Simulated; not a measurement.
# Pt4Sb4Os4, PBE: a self-consistent calculation at fixed positions

Program: an electronic-structure code (development build), plane waves with its own PAW datasets. The cell is a known structure type with other elements put in, at an estimated volume. It was generated, and needn't be a real material.

## Input

Lengths are in Å, energies in eV and positions fractional. Keys for the starting density, mixing and convergence are left out.

```yaml
crystal:
  lattice:
    - [6.512129, 0.0, 0.0]
    - [0.0, 6.512129, 0.0]
    - [0.0, 0.0, 6.512129]
  atoms:
    - { symbol: Pt, position: [0.0, 0.0, 0.0] }
    - { symbol: Pt, position: [0.5, 0.0, 0.5] }
    - { symbol: Pt, position: [0.5, 0.5, 0.0] }
    - { symbol: Pt, position: [0.0, 0.5, 0.5] }
    - { symbol: Sb, position: [0.374, 0.374, 0.374] }
    - { symbol: Sb, position: [0.126, 0.626, 0.874] }
    - { symbol: Sb, position: [0.874, 0.126, 0.626] }
    - { symbol: Sb, position: [0.626, 0.874, 0.126] }
    - { symbol: Os, position: [0.62, 0.62, 0.62] }
    - { symbol: Os, position: [0.88, 0.38, 0.12] }
    - { symbol: Os, position: [0.12, 0.88, 0.38] }
    - { symbol: Os, position: [0.38, 0.12, 0.88] }
kpoints:
  mp_grid: { grid: [3, 3, 3], shift: [0.0, 0.0, 0.0] }
magnetization:
  spin_polarized: false
scf:
  occupations: { method: fermi_dirac }
  lower_state_search: "off"
hamiltonian:
  pseudopotentials: { kind: paw }
  xc: pbe
basis:
  ecutwfc: 420
```

## Result

- Free energy: -121557.9770 eV per cell, -10129.8314 eV per atom (its zero depends on the PAW datasets)
- Energy extrapolated to zero smearing: -121557.6352 eV per cell
- Valence electrons: 196
- k-points at the start of the run: 4
- Spin: not polarised

Electrons near each atom are the smooth valence density's integral over a sphere (radii in Å: Pt 1.40, Sb 1.40, Os 1.40). The spheres may overlap, only waves up to 11 Å⁻¹ are summed, and the values aren't ionic charges.

| Atom | Electrons |
|---|---|
| Pt 1 | 17.04 |
| Pt 2 | 17.04 |
| Pt 3 | 17.04 |
| Pt 4 | 17.04 |
| Sb 5 | 13.06 |
| Sb 6 | 13.06 |
| Sb 7 | 13.06 |
| Sb 8 | 13.06 |
| Os 9 | 14.46 |
| Os 10 | 14.46 |
| Os 11 | 14.46 |
| Os 12 | 14.46 |

Long-wave Fourier components of the smooth valence density, as its integral over the cell times exp(-iG·r), in electrons:

| h k l | d, Å | Re | Im |
|---|---|---|---|
| 0 1 1 | 4.605 | 0.00 | -1.54 |
| 0 1 -1 | 4.605 | 0.00 | -1.54 |
| 1 0 1 | 4.605 | 0.00 | -1.54 |
| 1 0 -1 | 4.605 | 0.00 | 1.54 |
| 1 1 0 | 4.605 | 0.00 | -1.54 |
| 1 -1 0 | 4.605 | 0.00 | -1.54 |
| 1 1 1 | 3.760 | 20.0 | 0.88 |
| 1 1 -1 | 3.760 | 20.0 | -0.88 |
| 1 -1 1 | 3.760 | 20.0 | -0.88 |
| 1 -1 -1 | 3.760 | 20.0 | 0.88 |
| 0 0 2 | 3.256 | 48.8 | 0.00 |
| 0 2 0 | 3.256 | 48.8 | 0.00 |
| 2 0 0 | 3.256 | 48.8 | 0.00 |
| 0 1 2 | 2.912 | 0.00 | 1.36 |

This state isn't known to be the ground state.
